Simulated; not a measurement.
# F5CdSn, r2SCAN: a self-consistent calculation at fixed positions

Program: an electronic-structure code (development build), plane waves with its own PAW datasets. The cell is a crystal's, with a point defect. It was generated, and needn't be a real material.

## Input

Lengths are in Å, energies in eV and positions fractional. Keys for the starting density, mixing and convergence are left out.

```yaml
crystal:
  lattice:
    - [5.589494, -0.008682, 0.02975]
    - [-2.802266, 4.734151, 0.00084]
    - [0.031734, -3.136905, 5.007745]
  atoms:
    - { symbol: F, position: [0.410411, 0.230339, 0.248967] }
    - { symbol: F, position: [0.02105, 0.440495, 0.242748] }
    - { symbol: F, position: [0.563257, 0.760926, 0.767232] }
    - { symbol: F, position: [0.979821, 0.567074, 0.754311] }
    - { symbol: F, position: [0.202642, 0.19327, 0.760073] }
    - { symbol: Cd, position: [0.483205, 0.974842, 0.477322] }
    - { symbol: Sn, position: [0.96444, 0.993048, 0.999784] }
kpoints:
  mp_grid: { grid: [4, 5, 4], shift: [0.0, 0.5, 0.5] }
magnetization:
  spin_polarized: false
scf:
  occupations: { method: fermi_dirac, width: 0.0131 }
  lower_state_search: "off"
hamiltonian:
  pseudopotentials: { kind: paw }
  xc: r2scan
basis:
  ecutwfc: 500
```

## Result

- Free energy: -18355.2020 eV per cell, -2622.1717 eV per atom (its zero depends on the PAW datasets)
- Energy extrapolated to zero smearing: -18355.2009 eV per cell
- Valence electrons: 69
- k-points at the start of the run: 40
- Spin: not polarised

Electrons near each atom are the smooth valence density's integral over a sphere (radii in Å: F 0.96, Cd 1.40, Sn 1.40). The spheres may overlap, only waves up to 11 Å⁻¹ are summed, and the values aren't ionic charges.

| Atom | Electrons |
|---|---|
| F 1 | 6.63 |
| F 2 | 6.69 |
| F 3 | 6.68 |
| F 4 | 6.64 |
| F 5 | 6.65 |
| Cd 6 | 18.20 |
| Sn 7 | 12.08 |

Long-wave Fourier components of the smooth valence density, as its integral over the cell times exp(-iG·r), in electrons:

| h k l | d, Å | Re | Im |
|---|---|---|---|
| 0 0 1 | 5.018 | -4.15 | 4.14 |
| 1 0 0 | 4.594 | -2.82 | -6.58 |
| 1 -1 0 | 4.582 | -5.93 | 2.29 |
| 0 1 -1 | 4.504 | 5.53 | -1.51 |
| 1 -1 1 | 4.069 | 20.4 | 9.45 |
| 1 0 -1 | 4.027 | 26.2 | -0.01 |
| 0 1 0 | 4.017 | 16.9 | -2.68 |
| 1 0 1 | 2.981 | 19.4 | 6.15 |
| 1 -1 -1 | 2.958 | 25.2 | -5.60 |
| 0 1 -2 | 2.936 | 28.9 | 3.16 |
| 2 -1 0 | 2.795 | 4.73 | -2.75 |
| 1 -2 1 | 2.750 | 10.8 | 2.03 |
| 1 1 -1 | 2.743 | 9.75 | 5.96 |
| 1 -1 2 | 2.560 | -5.56 | -0.03 |

This state isn't known to be the ground state.
